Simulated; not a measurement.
# Rb4Cu4O4, PBE +U: a self-consistent calculation at fixed positions

Program: an electronic-structure code (development build), plane waves with its own PAW datasets. The cell is strained, with displaced atoms. It was generated, and needn't be a real material.

## Input

Lengths are in Å, energies in eV and positions fractional. Keys for the starting density, mixing and convergence are left out.

```yaml
crystal:
  lattice:
    - [-0.011955, -0.001295, 5.829311]
    - [4.836784, -4.81335, 2.905885]
    - [4.81865, 4.78326, -2.925556]
  atoms:
    - { symbol: Rb, position: [0.243716, 0.187318, 0.177798] }
    - { symbol: Rb, position: [0.56313, 0.177302, 0.815472] }
    - { symbol: Rb, position: [0.243928, 0.821713, 0.815797] }
    - { symbol: Rb, position: [0.929637, 0.823082, 0.182235] }
    - { symbol: Cu, position: [0.897648, 0.205431, 0.496722] }
    - { symbol: Cu, position: [0.895845, 0.50017, 0.79277] }
    - { symbol: Cu, position: [0.609306, 0.797962, 0.503082] }
    - { symbol: Cu, position: [0.597502, 0.503765, 0.200209] }
    - { symbol: O, position: [0.742773, 0.17843, 0.176044] }
    - { symbol: O, position: [0.078392, 0.179674, 0.826859] }
    - { symbol: O, position: [0.748311, 0.818381, 0.81426] }
    - { symbol: O, position: [0.436096, 0.81454, 0.177791] }
kpoints:
  mp_grid: { grid: [4, 3, 3], shift: [0.0, 0.0, 0.0] }
magnetization:
  spin_polarized: true
scf:
  occupations: { method: fermi_dirac }
hamiltonian:
  pseudopotentials: { kind: paw }
  xc: pbe
  hubbard:
    projectors: all-electron-ortho-atomic
    sites: [{ species: Cu, l: d, u_eff: 5.97 }]
basis:
  ecutwfc: 420
```

## Result

- Free energy: -41833.8212 eV per cell, -3486.1518 eV per atom (its zero depends on the PAW datasets)
- Energy extrapolated to zero smearing: -41833.8210 eV per cell
- Valence electrons: 136
- k-points at the start of the run: 19
- Spin: collinear, with every site's spin moment under 0.01 μB

Electrons near each atom are the smooth valence density's integral over a sphere (radii in Å: Rb 1.40, Cu 1.40, O 0.95). The spheres may overlap, only waves up to 11 Å⁻¹ are summed, and the values aren't ionic charges.

| Atom | Electrons |
|---|---|
| Rb 1 | 7.56 |
| Rb 2 | 7.56 |
| Rb 3 | 7.56 |
| Rb 4 | 7.55 |
| Cu 5 | 18.16 |
| Cu 6 | 18.18 |
| Cu 7 | 18.22 |
| Cu 8 | 18.20 |
| O 9 | 5.50 |
| O 10 | 5.50 |
| O 11 | 5.52 |
| O 12 | 5.50 |

Long-wave Fourier components of the smooth valence density, as the integral over the cell of the density times exp(-iG·r), in electrons:

| h k l | d, Å | Re | Im |
|---|---|---|---|
| 0 1 0 | 6.827 | -2.87 | 0.28 |
| 0 0 1 | 6.785 | -2.85 | 0.44 |
| 1 0 -1 | 4.999 | -0.92 | -40.2 |
| 1 1 -1 | 4.983 | 0.59 | 39.6 |
| 1 1 0 | 4.981 | -1.18 | -38.8 |
| 1 0 0 | 4.981 | -0.11 | 39.9 |
| 0 1 1 | 4.828 | -11.3 | -0.09 |
| 0 1 -1 | 4.798 | -10.4 | -0.56 |
| 1 -1 -1 | 3.478 | -1.20 | -9.44 |
| 1 0 -2 | 3.468 | -0.58 | -11.5 |
| 1 2 0 | 3.467 | -0.91 | -9.03 |
| 1 -1 0 | 3.466 | 1.67 | 10.7 |
| 1 2 -1 | 3.462 | 0.63 | 11.7 |
| 1 1 -2 | 3.457 | 0.39 | 9.56 |

This state isn't known to be the ground state.
